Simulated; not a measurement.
# Ba2Sb4, PBE: a self-consistent calculation at fixed positions

Program: an electronic-structure code (development build), plane waves with its own PAW datasets. The cell matches entry 8100903 of the Crystallography Open Database, at 1.023 times its volume per atom.

## Input

Lengths are in Å, energies in eV and positions fractional. Keys for the starting density, mixing and convergence are left out.

```yaml
crystal:
  lattice:
    - [5.21528, 0.0, 0.0]
    - [0.0, 4.389137, 0.0]
    - [-1.903202, 0.0, 9.308788]
  atoms:
    - { symbol: Ba, position: [0.41978, 0.25, 0.2847] }
    - { symbol: Ba, position: [0.58022, 0.75, 0.7153] }
    - { symbol: Sb, position: [0.82881, 0.25, 0.02234] }
    - { symbol: Sb, position: [0.17119, 0.75, 0.97766] }
    - { symbol: Sb, position: [0.0391, 0.25, 0.6047] }
    - { symbol: Sb, position: [0.9609, 0.75, 0.3953] }
kpoints:
  mp_grid: { grid: [4, 4, 2], shift: [0.5, 0.5, 0.0] }
magnetization:
  spin_polarized: false
scf:
  occupations: { method: fermi_dirac }
  lower_state_search: "off"
hamiltonian:
  pseudopotentials: { kind: paw }
  xc: pbe
basis:
  ecutwfc: 420
```

## Result

- Free energy: -37841.4564 eV per cell, -6306.9094 eV per atom (its zero depends on the PAW datasets)
- Energy extrapolated to zero smearing: -37841.4401 eV per cell
- Valence electrons: 80
- k-points at the start of the run: 8
- Spin: not polarised

Electrons near each atom are the smooth valence density's integral over a sphere (radii in Å: Ba 1.40, Sb 1.40). The spheres may overlap, only waves up to 11 Å⁻¹ are summed, and the values aren't ionic charges.

| Atom | Electrons |
|---|---|
| Ba 1 | 7.38 |
| Ba 2 | 7.38 |
| Sb 3 | 13.07 |
| Sb 4 | 13.07 |
| Sb 5 | 13.10 |
| Sb 6 | 13.10 |

Long-wave Fourier components of the smooth valence density, as its integral over the cell times exp(-iG·r), in electrons:

| h k l | d, Å | Re | Im |
|---|---|---|---|
| 0 0 1 | 9.309 | 1.84 | 0.00 |
| 1 0 0 | 5.110 | 23.8 | 0.00 |
| 1 0 -1 | 4.913 | -5.25 | 0.00 |
| 0 0 2 | 4.654 | 17.3 | 0.00 |
| 1 0 1 | 4.143 | -3.61 | 0.00 |
| 0 1 1 | 3.970 | 0.29 | 0.00 |
| 0 1 -1 | 3.970 | -0.29 | 0.00 |
| 1 0 -2 | 3.846 | 20.5 | 0.00 |
| 1 1 0 | 3.329 | 8.47 | 0.00 |
| 1 -1 0 | 3.329 | -8.47 | 0.00 |
| 1 1 -1 | 3.273 | 4.45 | 0.00 |
| 1 -1 -1 | 3.273 | -4.45 | 0.00 |
| 0 1 2 | 3.193 | -20.2 | 0.00 |
| 0 1 -2 | 3.193 | 20.2 | 0.00 |

This state isn't known to be the ground state.
